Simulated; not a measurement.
# Mo2Rb4O8, RPBE: a self-consistent calculation at fixed positions

Program: an electronic-structure code (development build), plane waves with its own PAW datasets. The cell matches entry 2107023 of the Crystallography Open Database, at 1.017 times its volume per atom.

## Input

Lengths are in Å, energies in eV and positions fractional. Keys for the starting density, mixing and convergence are left out.

```yaml
crystal:
  lattice:
    - [6.44612663, 3.14387566, 0.0]
    - [6.44612663, -3.14387566, 0.0]
    - [3.41220869, 0.0, -7.10909071]
  atoms:
    - { symbol: Mo, position: [0.174, 0.174, 0.773] }
    - { symbol: Mo, position: [0.826, 0.826, 0.227] }
    - { symbol: Rb, position: [0.515, 0.515, 0.763] }
    - { symbol: Rb, position: [0.485, 0.485, 0.237] }
    - { symbol: O, position: [0.336, 0.336, 0.623] }
    - { symbol: O, position: [0.664, 0.664, 0.377] }
    - { symbol: O, position: [0.084, 0.084, 0.649] }
    - { symbol: O, position: [0.916, 0.916, 0.351] }
    - { symbol: Rb, position: [0.848, 0.848, 0.731] }
    - { symbol: Rb, position: [0.152, 0.152, 0.269] }
    - { symbol: O, position: [0.38, 0.902, 0.926] }
    - { symbol: O, position: [0.098, 0.62, 0.074] }
    - { symbol: O, position: [0.62, 0.098, 0.074] }
    - { symbol: O, position: [0.902, 0.38, 0.926] }
kpoints:
  mp_grid: { grid: [3, 3, 3], shift: [0.5, 0.5, 0.0] }
magnetization:
  spin_polarized: false
scf:
  occupations: { method: fermi_dirac }
  lower_state_search: "off"
hamiltonian:
  pseudopotentials: { kind: paw }
  xc: rpbe
basis:
  ecutwfc: 420
```

## Result

- Free energy: -27585.5019 eV per cell, -1970.3930 eV per atom (its zero depends on the PAW datasets)
- Energy extrapolated to zero smearing: -27585.5019 eV per cell
- Valence electrons: 112
- k-points at the start of the run: 10
- Spin: not polarised

Electrons near each atom are the smooth valence density's integral over a sphere (radii in Å: Mo 1.40, Rb 1.40, O 0.95). The spheres may overlap, only waves up to 11 Å⁻¹ are summed, and the values aren't ionic charges.

| Atom | Electrons |
|---|---|
| Mo 1 | 13.61 |
| Mo 2 | 13.61 |
| Rb 3 | 7.49 |
| Rb 4 | 7.49 |
| O 5 | 5.60 |
| O 6 | 5.60 |
| O 7 | 5.68 |
| O 8 | 5.68 |
| Rb 9 | 7.49 |
| Rb 10 | 7.49 |
| O 11 | 5.63 |
| O 12 | 5.63 |
| O 13 | 5.63 |
| O 14 | 5.63 |

Long-wave Fourier components of the smooth valence density, as its integral over the cell times exp(-iG·r), in electrons:

| h k l | d, Å | Re | Im |
|---|---|---|---|
| 0 0 1 | 7.109 | 8.57 | 0.00 |
| 1 1 1 | 5.929 | 15.1 | 0.00 |
| 1 1 0 | 5.811 | -8.32 | 0.00 |
| 0 1 0 | 5.530 | 9.42 | 0.00 |
| 1 0 0 | 5.530 | 9.42 | 0.00 |
| 0 1 1 | 4.879 | 17.3 | 0.00 |
| 1 0 1 | 4.879 | 17.3 | 0.00 |
| 0 1 -1 | 3.986 | -18.5 | 0.00 |
| 1 0 -1 | 3.986 | -18.5 | 0.00 |
| 1 1 2 | 3.867 | 22.9 | 0.00 |
| 1 1 -1 | 3.770 | -19.9 | 0.00 |
| 0 0 2 | 3.554 | -27.4 | 0.00 |
| 1 2 1 | 3.529 | -9.53 | 0.00 |
| 2 1 1 | 3.529 | -9.53 | 0.00 |

This state isn't known to be the ground state.
